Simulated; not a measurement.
# Mg2Na2Sb2, PBE: a self-consistent calculation at fixed positions

Program: an electronic-structure code (development build), plane waves with its own PAW datasets. The cell is strained, with displaced atoms. It was generated, and needn't be a real material.

## Input

Lengths are in Å, energies in eV and positions fractional. Keys for the starting density, mixing and convergence are left out.

```yaml
crystal:
  lattice:
    - [4.620055, 0.019928, -0.015026]
    - [0.019928, 4.659726, 0.066195]
    - [-0.024672, 0.108689, 7.638518]
  atoms:
    - { symbol: Mg, position: [0.994001, 0.986646, 0.995997] }
    - { symbol: Mg, position: [0.499417, 0.492363, 0.998792] }
    - { symbol: Na, position: [0.50288, 0.002178, 0.638123] }
    - { symbol: Na, position: [0.998342, 0.497655, 0.36343] }
    - { symbol: Sb, position: [0.506417, 0.991669, 0.227282] }
    - { symbol: Sb, position: [0.994162, 0.49747, 0.774615] }
kpoints:
  mp_grid: { grid: [4, 4, 3], shift: [0.0, 0.0, 0.5] }
magnetization:
  spin_polarized: false
scf:
  occupations: { method: fermi_dirac }
  lower_state_search: "off"
hamiltonian:
  pseudopotentials: { kind: paw }
  xc: pbe
basis:
  ecutwfc: 420
```

## Result

- Free energy: -19792.4554 eV per cell, -3298.7426 eV per atom (its zero depends on the PAW datasets)
- Energy extrapolated to zero smearing: -19792.4549 eV per cell
- Valence electrons: 68
- k-points at the start of the run: 26
- Spin: not polarised

Electrons near each atom are the smooth valence density's integral over a sphere (radii in Å: Mg 1.40, Na 1.40, Sb 1.40). The spheres may overlap, only waves up to 11 Å⁻¹ are summed, and the values aren't ionic charges.

| Atom | Electrons |
|---|---|
| Mg 1 | 8.92 |
| Mg 2 | 8.92 |
| Na 3 | 8.21 |
| Na 4 | 8.21 |
| Sb 5 | 13.22 |
| Sb 6 | 13.24 |

Long-wave Fourier components of the smooth valence density, as the integral over the cell of the density times exp(-iG·r), in electrons:

| h k l | d, Å | Re | Im |
|---|---|---|---|
| 0 0 1 | 7.636 | 11.7 | 0.32 |
| 0 1 0 | 4.658 | -0.04 | 0.53 |
| 1 0 0 | 4.620 | 0.00 | 1.42 |
| 0 1 1 | 4.028 | 0.63 | -10.1 |
| 1 0 -1 | 3.965 | 0.07 | -10.4 |
| 1 0 1 | 3.941 | 0.05 | 10.8 |
| 0 1 -1 | 3.927 | -0.81 | 10.7 |
| 0 0 2 | 3.818 | -7.07 | 0.77 |
| 1 1 0 | 3.295 | -18.3 | 0.70 |
| 1 -1 0 | 3.266 | -18.1 | 0.08 |
| 1 1 1 | 3.042 | 20.2 | 1.33 |
| 1 -1 -1 | 3.030 | 19.2 | -0.76 |
| 1 1 -1 | 3.008 | 20.0 | 0.90 |
| 0 1 2 | 2.995 | -0.05 | -18.1 |

This state isn't known to be the ground state.
